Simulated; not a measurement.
# Zn4Pd2O8, PBE: a self-consistent calculation at fixed positions

Program: an electronic-structure code (development build), plane waves with its own PAW datasets. The cell is disordered. It was generated, and needn't be a real material.

## Input

Lengths are in Å, energies in eV and positions fractional. Keys for the starting density, mixing and convergence are left out.

```yaml
crystal:
  lattice:
    - [5.015404, 0.620319, -0.324151]
    - [0.636646, 6.612612, -0.808332]
    - [0.455647, -0.160755, 4.957932]
  atoms:
    - { symbol: Zn, position: [0.615992, 0.709536, 0.607293] }
    - { symbol: Zn, position: [0.255321, 0.042579, 0.828107] }
    - { symbol: Zn, position: [0.42785, 0.507232, 0.192692] }
    - { symbol: Zn, position: [0.884259, 0.580281, 0.017258] }
    - { symbol: Pd, position: [0.466148, 0.345485, 0.660137], spin: 1.0 }
    - { symbol: Pd, position: [0.793394, 0.000696, 0.088823], spin: 1.0 }
    - { symbol: O, position: [0.930293, 0.342558, 0.647272] }
    - { symbol: O, position: [0.034495, 0.550487, 0.432463] }
    - { symbol: O, position: [0.002051, 0.279994, 0.167319] }
    - { symbol: O, position: [0.32008, 0.849224, 0.321216] }
    - { symbol: O, position: [0.975788, 0.851606, 0.645285] }
    - { symbol: O, position: [0.2064, 0.754128, 0.973032] }
    - { symbol: O, position: [0.35578, 0.185203, 0.240714] }
    - { symbol: O, position: [0.084011, 0.101936, 0.419088] }
kpoints:
  mp_grid: { grid: [4, 3, 4], shift: [0.5, 0.5, 0.0] }
magnetization:
  spin_polarized: true
scf:
  occupations: { method: fermi_dirac }
hamiltonian:
  pseudopotentials: { kind: paw }
  xc: pbe
basis:
  ecutwfc: 420
```

## Result

- Free energy: -31734.1747 eV per cell, -2266.7268 eV per atom (its zero depends on the PAW datasets)
- Energy extrapolated to zero smearing: -31734.0378 eV per cell
- Valence electrons: 132
- k-points at the start of the run: 24
- Spin: collinear
- Total spin moment of the cell: about 0.7 μB

Electrons near each atom are the smooth valence density's integral over a sphere (radii in Å: Zn 1.40, Pd 1.40, O 0.95). The spheres may overlap, only waves up to 11 Å⁻¹ are summed, and the values aren't ionic charges. The spin moments are the program's own, from other spheres that don't overlap.

| Atom | Electrons | Spin moment, μB |
|---|---|---|
| Zn 1 | 11.16 | 0.00 |
| Zn 2 | 11.18 | 0.00 |
| Zn 3 | 11.25 | 0.00 |
| Zn 4 | 11.22 | 0.00 |
| Pd 5 | 17.02 | 0.03 |
| Pd 6 | 17.00 | -0.04 |
| O 7 | 5.37 | 0.29 |
| O 8 | 5.37 | 0.30 |
| O 9 | 5.41 | 0.10 |
| O 10 | 5.38 | -0.01 |
| O 11 | 5.36 | -0.05 |
| O 12 | 5.42 | -0.03 |
| O 13 | 5.42 | 0.01 |
| O 14 | 5.32 | 0.00 |

Long-wave Fourier components of the smooth valence density, as its integral over the cell times exp(-iG·r), in electrons:

| h k l | d, Å | Re | Im |
|---|---|---|---|
| 0 1 0 | 6.447 | -1.61 | -2.25 |
| 1 0 0 | 4.928 | 0.81 | -4.62 |
| 0 0 1 | 4.922 | 5.24 | -0.55 |
| 1 1 0 | 4.436 | 2.24 | 1.37 |
| 0 1 -1 | 4.236 | 9.55 | 5.31 |
| 0 1 1 | 3.653 | 9.54 | 2.91 |
| 1 0 1 | 3.586 | 9.38 | 0.14 |
| 1 -1 0 | 3.544 | 18.9 | -7.02 |
| 1 0 -1 | 3.388 | 10.1 | 11.8 |
| 1 1 -1 | 3.386 | -4.36 | 11.2 |
| 0 2 0 | 3.224 | 9.51 | -0.93 |
| 1 1 1 | 3.211 | 5.08 | 4.37 |
| 1 -1 1 | 3.063 | 11.5 | 7.55 |
| 1 2 0 | 3.034 | 8.91 | -3.63 |

This state isn't known to be the ground state.
